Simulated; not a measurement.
# YI2, revPBE: a self-consistent calculation at fixed positions

Program: an electronic-structure code (development build), plane waves with its own PAW datasets. The cell is a known structure type with other elements put in, then strained and with its atoms displaced. It was generated, and needn't be a real material.

## Input

Lengths are in Å, energies in eV and positions fractional. Keys for the starting density, mixing and convergence are left out.

```yaml
crystal:
  lattice:
    - [2.284041, 4.006958, -0.057166]
    - [-2.301383, 4.01697, 0.002926]
    - [-0.093357, -0.04865, 7.100401]
  atoms:
    - { symbol: "Y", position: [0.953569, 0.070151, 0.97453] }
    - { symbol: I, position: [0.335729, 0.360351, 0.269623] }
    - { symbol: I, position: [0.657139, 0.679613, 0.724095] }
kpoints:
  mp_grid: { grid: [5, 5, 3], shift: [0.5, 0.5, 0.0] }
magnetization:
  spin_polarized: false
scf:
  occupations: { method: cold, width: 0.0441 }
  lower_state_search: "off"
hamiltonian:
  pseudopotentials: { kind: paw }
  xc: revpbe
basis:
  ecutwfc: 420
```

## Result

- Free energy: -18895.4830 eV per cell, -6298.4943 eV per atom (its zero depends on the PAW datasets)
- Energy extrapolated to zero smearing: -18895.4830 eV per cell
- Valence electrons: 45
- k-points at the start of the run: 38
- Spin: not polarised

Electrons near each atom are the smooth valence density's integral over a sphere (radii in Å: Y 1.40, I 1.40). The spheres may overlap, only waves up to 11 Å⁻¹ are summed, and the values aren't ionic charges.

| Atom | Electrons |
|---|---|
| Y 1 | 8.74 |
| I 2 | 15.08 |
| I 3 | 15.12 |

Long-wave Fourier components of the smooth valence density, as its integral over the cell times exp(-iG·r), in electrons:

| h k l | d, Å | Re | Im |
|---|---|---|---|
| 0 0 1 | 7.098 | 4.72 | 1.35 |
| 1 1 0 | 4.012 | -3.86 | 0.10 |
| 0 1 0 | 3.988 | -7.13 | -1.27 |
| 1 0 0 | 3.972 | -6.70 | 1.66 |
| 0 0 2 | 3.549 | -16.3 | 1.12 |
| 1 1 -1 | 3.513 | -13.2 | 0.47 |
| 1 0 -1 | 3.511 | 26.9 | 0.85 |
| 0 1 1 | 3.501 | -11.4 | 0.10 |
| 1 1 1 | 3.472 | 27.6 | -1.72 |
| 0 1 -1 | 3.453 | 25.3 | -6.40 |
| 1 0 1 | 3.424 | -11.8 | 1.92 |
| 1 0 -2 | 2.686 | 9.61 | -0.25 |
| 1 1 -2 | 2.676 | 16.0 | -3.77 |
| 0 1 2 | 2.673 | 18.1 | -1.75 |

This state isn't known to be the ground state.
